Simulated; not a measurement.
# Sm2H4, PBE: a self-consistent calculation at fixed positions

Program: an electronic-structure code (development build), plane waves with its own PAW datasets. The cell is strained, with displaced atoms. It was generated, and needn't be a real material.

## Input

Lengths are in Å, energies in eV and positions fractional. Keys for the starting density, mixing and convergence are left out.

```yaml
crystal:
  lattice:
    - [-2.697102, 5.514224, 2.872331]
    - [2.65542, 0.053258, 2.724133]
    - [2.668775, 2.722997, 0.039903]
  atoms:
    - { symbol: Sm, position: [0.998101, 0.999567, 0.0004] }
    - { symbol: Sm, position: [0.49905, 0.506336, 0.001437] }
    - { symbol: H, position: [0.115023, 0.369739, 0.25043] }
    - { symbol: H, position: [0.628276, 0.885525, 0.252295] }
    - { symbol: H, position: [0.376124, 0.110703, 0.753869] }
    - { symbol: H, position: [0.877927, 0.602358, 0.767742] }
kpoints:
  mp_grid: { grid: [3, 6, 6], shift: [0.0, 0.5, 0.5] }
magnetization:
  spin_polarized: false
scf:
  occupations: { method: gaussian, width: 0.1467 }
  lower_state_search: "off"
hamiltonian:
  pseudopotentials: { kind: paw }
  xc: pbe
basis:
  ecutwfc: 420
```

## Result

- Free energy: -16546.6161 eV per cell, -2757.7694 eV per atom (its zero depends on the PAW datasets)
- Energy extrapolated to zero smearing: -16546.3236 eV per cell
- Valence electrons: 36
- k-points at the start of the run: 54
- Spin: not polarised

Electrons near each atom are the smooth valence density's integral over a sphere (radii in Å: Sm 1.40, H 0.66). The spheres may overlap, only waves up to 11 Å⁻¹ are summed, and the values aren't ionic charges.

| Atom | Electrons |
|---|---|
| Sm 1 | 13.67 |
| Sm 2 | 13.66 |
| H 3 | 0.67 |
| H 4 | 0.67 |
| H 5 | 0.68 |
| H 6 | 0.68 |

Long-wave Fourier components of the smooth valence density, as the integral over the cell of the density times exp(-iG·r), in electrons:

| h k l | d, Å | Re | Im |
|---|---|---|---|
| 1 0 0 | 6.383 | 0.07 | 0.13 |
| 0 1 0 | 3.247 | 0.04 | 0.30 |
| 1 0 1 | 3.247 | 0.12 | 0.11 |
| 0 1 1 | 3.235 | -0.08 | 0.41 |
| 2 0 0 | 3.191 | 18.4 | 0.33 |
| 1 1 1 | 3.159 | 18.2 | -0.28 |
| 0 0 1 | 3.099 | 17.9 | -0.11 |
| 1 -1 0 | 3.079 | 17.4 | 0.49 |
| 1 1 0 | 2.739 | 13.0 | -0.31 |
| 2 0 1 | 2.725 | 12.9 | 0.28 |
| 1 -1 -1 | 2.672 | 12.6 | 0.54 |
| 2 1 1 | 2.549 | -0.16 | 0.55 |
| 1 0 -1 | 2.481 | 0.00 | 0.07 |
| 2 -1 0 | 2.460 | -0.07 | -0.21 |

This state isn't known to be the ground state. Spin polarisation was switched off, and a magnetic state may lie much lower.
